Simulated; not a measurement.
# O8Sr4Pr2, PBE: a self-consistent calculation at fixed positions

Program: an electronic-structure code (development build), plane waves with its own PAW datasets. The cell is a slab in vacuum. It was generated, and needn't be a real material.

## Input

Lengths are in Å, energies in eV and positions fractional. Keys for the starting density, mixing and convergence are left out.

```yaml
crystal:
  lattice:
    - [3.538402, 0.0, 0.0]
    - [0.00022, 6.036173, 0.0]
    - [0.0, 0.0, 21.462127]
  atoms:
    - { symbol: O, position: [0.997838, 0.368429, 0.434878] }
    - { symbol: O, position: [0.01269, 0.651524, 0.145185] }
    - { symbol: O, position: [0.988407, 0.853169, 0.381829] }
    - { symbol: O, position: [0.006424, 0.144458, 0.20115] }
    - { symbol: Sr, position: [0.520599, 0.074725, 0.440169] }
    - { symbol: Sr, position: [0.501522, 0.936104, 0.139404] }
    - { symbol: Sr, position: [0.505216, 0.553575, 0.376053] }
    - { symbol: Sr, position: [0.509154, 0.440413, 0.20709] }
    - { symbol: Pr, position: [0.994052, 0.000835, 0.286149] }
    - { symbol: Pr, position: [0.002259, 0.508865, 0.053551] }
    - { symbol: O, position: [0.493316, 0.235111, 0.312928] }
    - { symbol: O, position: [0.505307, 0.780385, 0.26981] }
    - { symbol: O, position: [0.48079, 0.722932, 0.033197] }
    - { symbol: O, position: [0.487263, 0.256095, 0.07595] }
kpoints:
  mp_grid: { grid: [5, 3, 1], shift: [0.0, 0.0, 0.0] }
magnetization:
  spin_polarized: false
scf:
  occupations: { method: fermi_dirac }
  lower_state_search: "off"
hamiltonian:
  pseudopotentials: { kind: paw }
  xc: pbe
basis:
  ecutwfc: 420
```

## Result

- Free energy: -32604.0541 eV per cell, -2328.8610 eV per atom (its zero depends on the PAW datasets)
- Energy extrapolated to zero smearing: -32603.7658 eV per cell
- Valence electrons: 114
- k-points at the start of the run: 8
- Spin: not polarised

Electrons near each atom are the smooth valence density's integral over a sphere (radii in Å: O 0.95, Sr 1.40, Pr 1.40). The spheres may overlap, only waves up to 11 Å⁻¹ are summed, and the values aren't ionic charges.

| Atom | Electrons |
|---|---|
| O 1 | 5.59 |
| O 2 | 5.70 |
| O 3 | 5.65 |
| O 4 | 5.74 |
| Sr 5 | 8.12 |
| Sr 6 | 8.20 |
| Sr 7 | 8.23 |
| Sr 8 | 8.17 |
| Pr 9 | 10.84 |
| Pr 10 | 10.63 |
| O 11 | 5.65 |
| O 12 | 5.68 |
| O 13 | 5.60 |
| O 14 | 5.58 |

Long-wave Fourier components of the smooth valence density, as its integral over the cell times exp(-iG·r), in electrons:

| h k l | d, Å | Re | Im |
|---|---|---|---|
| 0 0 1 | 21.462 | 5.67 | -76.4 |
| 0 0 2 | 10.731 | -6.91 | -0.85 |
| 0 0 3 | 7.154 | 6.20 | -23.5 |
| 0 1 0 | 6.036 | -0.39 | 0.03 |
| 0 1 1 | 5.811 | -11.4 | 2.13 |
| 0 1 -1 | 5.811 | -11.1 | 12.4 |
| 0 0 4 | 5.365 | -4.75 | -3.02 |
| 0 1 2 | 5.261 | -11.0 | 7.63 |
| 0 1 -2 | 5.261 | -15.8 | -7.24 |
| 0 1 3 | 4.613 | -2.16 | 18.6 |
| 0 1 -3 | 4.613 | -4.16 | -5.37 |
| 0 0 5 | 4.292 | 5.05 | -16.1 |
| 0 1 4 | 4.010 | 7.76 | -2.59 |
| 0 1 -4 | 4.010 | -2.91 | -7.01 |

This state isn't known to be the ground state.
